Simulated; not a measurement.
# Se2Cu2Ag2, a composed functional: a self-consistent calculation at fixed positions

Program: an electronic-structure code (development build), plane waves with its own PAW datasets. The cell is a crystal's, with a point defect. It was generated, and needn't be a real material. It carries a charge of +2 e.

## Input

Lengths are in Å, energies in eV and positions fractional. Keys for the starting density, mixing and convergence are left out.

```yaml
crystal:
  lattice:
    - [4.199435, -0.013248, -0.006934]
    - [-0.013135, 4.130084, 0.001582]
    - [-0.010658, 0.002453, 6.461772]
  atoms:
    - { symbol: Se, position: [0.208295, 0.803138, 0.133341] }
    - { symbol: Cu, position: [0.788959, 0.255957, 0.88296] }
    - { symbol: Ag, position: [0.227532, 0.258463, 0.463727] }
    - { symbol: Ag, position: [0.745917, 0.672513, 0.544619] }
    - { symbol: Se, position: [0.268308, 0.206779, 0.868834] }
    - { symbol: Cu, position: [0.701921, 0.767404, 0.142242] }
kpoints:
  mp_grid: { grid: [4, 4, 3], shift: [0.5, 0.5, 0.0] }
magnetization:
  spin_polarized: false
scf:
  occupations: { method: fermi_dirac }
  lower_state_search: "off"
hamiltonian:
  pseudopotentials: { kind: paw }
  xc: { exchange: { pbe: 0.71, rpbe: 0.29 }, correlation: lda }
total_charge: 2
basis:
  ecutwfc: 420
```

## Result

- Free energy: -39648.7369 eV per cell, -6608.1228 eV per atom (its zero depends on the PAW datasets)
- Energy extrapolated to zero smearing: -39648.7042 eV per cell
- Valence electrons: 106
- k-points at the start of the run: 24
- Spin: not polarised

Electrons near each atom are the smooth valence density's integral over a sphere (radii in Å: Se 1.40, Cu 1.40, Ag 1.40). The spheres may overlap, only waves up to 11 Å⁻¹ are summed, and the values aren't ionic charges.

| Atom | Electrons |
|---|---|
| Se 1 | 15.30 |
| Cu 2 | 18.88 |
| Ag 3 | 17.82 |
| Ag 4 | 17.78 |
| Se 5 | 15.36 |
| Cu 6 | 18.88 |

Long-wave Fourier components of the smooth valence density, as the integral over the cell of the density times exp(-iG·r), in electrons:

| h k l | d, Å | Re | Im |
|---|---|---|---|
| 0 0 1 | 6.462 | 10.5 | -1.19 |
| 1 0 0 | 4.199 | 2.71 | 6.46 |
| 0 1 0 | 4.130 | 0.87 | -2.06 |
| 1 0 -1 | 3.526 | 4.83 | 2.45 |
| 1 0 1 | 3.516 | -5.90 | 7.06 |
| 0 1 1 | 3.481 | 44.7 | -4.26 |
| 0 1 -1 | 3.479 | -20.1 | 3.52 |
| 0 0 2 | 3.231 | 19.4 | -0.91 |
| 1 -1 0 | 2.954 | 23.6 | -4.49 |
| 1 1 0 | 2.935 | -23.4 | -16.5 |
| 1 -1 -1 | 2.689 | -25.3 | 7.70 |
| 1 -1 1 | 2.684 | -19.4 | -3.60 |
| 1 1 -1 | 2.674 | 19.7 | -4.08 |
| 1 1 1 | 2.671 | 24.6 | 4.99 |

This state isn't known to be the ground state.
